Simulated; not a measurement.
# Si2B2Cl, PBE: a self-consistent calculation at fixed positions

Program: an electronic-structure code (development build), plane waves with its own PAW datasets. The cell is a crystal's, with a point defect. It was generated, and needn't be a real material.

## Input

Lengths are in Å, energies in eV and positions fractional. Keys for the starting density, mixing and convergence are left out.

```yaml
crystal:
  lattice:
    - [-2.708968, -0.100093, 2.861416]
    - [2.662147, 0.164101, 2.814595]
    - [0.264194, 5.416257, 0.064008]
  atoms:
    - { symbol: Si, position: [0.97007, 0.991061, 0.020415] }
    - { symbol: Si, position: [0.495492, 0.501591, 0.492169] }
    - { symbol: B, position: [0.989262, 0.980476, 0.482873] }
    - { symbol: B, position: [0.508767, 0.498149, 0.9998] }
    - { symbol: Cl, position: [0.122015, 0.395764, 0.747771] }
kpoints:
  mp_grid: { grid: [5, 5, 4], shift: [0.5, 0.0, 0.0] }
magnetization:
  spin_polarized: false
scf:
  occupations: { method: fermi_dirac }
  lower_state_search: "off"
hamiltonian:
  pseudopotentials: { kind: paw }
  xc: pbe
basis:
  ecutwfc: 420
```

## Result

- Free energy: -2653.2828 eV per cell, -530.6566 eV per atom (its zero depends on the PAW datasets)
- Energy extrapolated to zero smearing: -2653.2417 eV per cell
- Valence electrons: 21
- k-points at the start of the run: 51
- Spin: not polarised

Electrons near each atom are the smooth valence density's integral over a sphere (radii in Å: Si 1.40, B 1.15, Cl 1.28). The spheres may overlap, only waves up to 11 Å⁻¹ are summed, and the values aren't ionic charges.

| Atom | Electrons |
|---|---|
| Si 1 | 3.04 |
| Si 2 | 3.14 |
| B 3 | 2.22 |
| B 4 | 2.30 |
| Cl 5 | 6.57 |

Long-wave Fourier components of the smooth valence density, as its integral over the cell times exp(-iG·r), in electrons:

| h k l | d, Å | Re | Im |
|---|---|---|---|
| 0 0 1 | 5.396 | -0.07 | 4.74 |
| 1 0 0 | 3.930 | 3.17 | -2.57 |
| 0 1 0 | 3.857 | -3.51 | -2.34 |
| 0 1 1 | 3.276 | 1.91 | -3.37 |
| 1 0 -1 | 3.263 | -3.05 | -2.15 |
| 1 0 1 | 3.096 | 1.87 | 2.58 |
| 0 1 -1 | 3.016 | -2.57 | 2.79 |
| 1 1 0 | 2.837 | 0.77 | 0.71 |
| 0 0 2 | 2.698 | 0.44 | 0.02 |
| 1 -1 0 | 2.676 | 2.73 | 2.76 |
| 1 1 1 | 2.537 | -0.20 | -2.94 |
| 1 -1 -1 | 2.496 | 2.49 | 0.48 |
| 1 1 -1 | 2.486 | 0.28 | 2.55 |
| 1 -1 1 | 2.309 | -2.10 | -0.41 |

This state isn't known to be the ground state.
